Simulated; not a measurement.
# In2, r2SCAN: a self-consistent calculation at fixed positions

Program: an electronic-structure code (development build), plane waves with its own PAW datasets. The cell is a known structure type with other elements put in, then strained and with its atoms displaced. It was generated, and needn't be a real material.

## Input

Lengths are in Å, energies in eV and positions fractional. Keys for the starting density, mixing and convergence are left out.

```yaml
crystal:
  lattice:
    - [2.529846, 4.458961, 0.01971]
    - [-2.60367, 4.501583, -0.040057]
    - [0.107858, -3.003211, 7.325239]
  atoms:
    - { symbol: In, position: [0.986841, 0.118193, 0.162953] }
    - { symbol: In, position: [0.960057, 0.920698, 0.791712] }
kpoints:
  mp_grid: { grid: [4, 4, 3], shift: [0.5, 0.5, 0.0] }
magnetization:
  spin_polarized: false
scf:
  occupations: { method: fermi_dirac }
  lower_state_search: "off"
hamiltonian:
  pseudopotentials: { kind: paw }
  xc: r2scan
basis:
  ecutwfc: 500
```

## Result

- Free energy: -11220.8929 eV per cell, -5610.4465 eV per atom (its zero depends on the PAW datasets)
- Energy extrapolated to zero smearing: -11220.8535 eV per cell
- Valence electrons: 26
- k-points at the start of the run: 24
- Spin: not polarised

Electrons near each atom are the smooth valence density's integral over a sphere (radii in Å: In 1.40). The spheres may overlap, only waves up to 11 Å⁻¹ are summed, and the values aren't ionic charges.

| Atom | Electrons |
|---|---|
| In 1 | 11.27 |
| In 2 | 11.27 |

Long-wave Fourier components of the smooth valence density, as its integral over the cell times exp(-iG·r), in electrons:

| h k l | d, Å | Re | Im |
|---|---|---|---|
| 0 0 1 | 7.317 | 9.05 | 1.30 |
| 1 1 -1 | 4.393 | 17.2 | -1.69 |
| 0 1 0 | 4.375 | 15.6 | -1.92 |
| 1 0 0 | 4.350 | 18.9 | 3.19 |
| 0 1 -1 | 4.184 | 15.6 | -4.23 |
| 1 1 0 | 4.141 | 14.3 | 0.64 |
| 1 0 -1 | 4.077 | 8.76 | 0.21 |
| 0 0 2 | 3.659 | -11.4 | -3.34 |
| 1 1 -2 | 3.478 | -0.90 | 0.22 |
| 1 0 1 | 3.473 | 5.07 | 1.62 |
| 0 1 1 | 3.436 | -3.51 | -0.07 |
| 0 1 -2 | 3.173 | -2.01 | 0.87 |
| 1 1 1 | 3.129 | -4.49 | -0.85 |
| 1 0 -2 | 3.088 | -9.54 | 1.13 |

This state isn't known to be the ground state.
